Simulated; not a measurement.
# Ce2O5B2, r2SCAN: a self-consistent calculation at fixed positions

Program: an electronic-structure code (development build), plane waves with its own PAW datasets. The cell is a crystal's, with a point defect. It was generated, and needn't be a real material.

## Input

Lengths are in Å, energies in eV and positions fractional. Keys for the starting density, mixing and convergence are left out.

```yaml
crystal:
  lattice:
    - [6.19593, -0.000119, -0.017819]
    - [-9.6e-05, 4.958213, 0.00242]
    - [-1.234329, 0.001908, 3.833593]
  atoms:
    - { symbol: Ce, position: [0.779843, 0.24916, 0.623739] }
    - { symbol: Ce, position: [0.227157, 0.750336, 0.406908] }
    - { symbol: O, position: [0.382856, 0.250535, 0.306355] }
    - { symbol: O, position: [0.627818, 0.752199, 0.695933] }
    - { symbol: B, position: [0.222001, 0.256658, 0.996494] }
    - { symbol: B, position: [0.77928, 0.752574, 0.999123] }
    - { symbol: O, position: [0.825852, 0.520237, 0.154] }
    - { symbol: O, position: [0.813704, 0.983786, 0.14765] }
    - { symbol: O, position: [0.168994, 0.49316, 0.834373] }
kpoints:
  mp_grid: { grid: [3, 4, 5], shift: [0.0, 0.5, 0.0] }
magnetization:
  spin_polarized: false
scf:
  occupations: { method: fermi_dirac }
  lower_state_search: standard
hamiltonian:
  pseudopotentials: { kind: paw }
  xc: r2scan
basis:
  ecutwfc: 500
```

## Result

- Free energy: -16346.4975 eV per cell, -1816.2775 eV per atom (its zero depends on the PAW datasets)
- Energy extrapolated to zero smearing: -16346.2839 eV per cell
- Valence electrons: 60
- k-points at the start of the run: 30
- Spin: not polarised

Electrons near each atom are the smooth valence density's integral over a sphere (radii in Å: Ce 1.40, O 0.95, B 1.15). The spheres may overlap, only waves up to 11 Å⁻¹ are summed, and the values aren't ionic charges.

| Atom | Electrons |
|---|---|
| Ce 1 | 9.29 |
| Ce 2 | 9.28 |
| O 3 | 5.91 |
| O 4 | 6.00 |
| B 5 | 4.80 |
| B 6 | 6.68 |
| O 7 | 6.01 |
| O 8 | 6.02 |
| O 9 | 5.97 |

Long-wave Fourier components of the smooth valence density, as its integral over the cell times exp(-iG·r), in electrons:

| h k l | d, Å | Re | Im |
|---|---|---|---|
| 1 0 0 | 5.892 | 3.32 | 5.45 |
| 0 1 0 | 4.958 | -5.22 | 0.92 |
| 0 0 1 | 3.830 | -1.38 | -2.77 |
| 1 1 0 | 3.794 | -1.91 | 4.88 |
| 1 -1 0 | 3.793 | -3.56 | 4.38 |
| 1 0 -1 | 3.791 | 8.40 | 4.57 |
| 0 1 1 | 3.033 | -3.70 | -3.78 |
| 0 1 -1 | 3.030 | -0.42 | 3.53 |
| 1 -1 -1 | 3.013 | 17.9 | 4.63 |
| 1 1 -1 | 3.011 | -13.4 | 2.90 |
| 2 0 0 | 2.946 | -18.5 | 3.19 |
| 1 0 1 | 2.836 | 3.89 | 2.37 |
| 2 0 -1 | 2.789 | -15.8 | 0.31 |
| 2 1 0 | 2.533 | 10.3 | 1.60 |

This state isn't known to be the ground state.
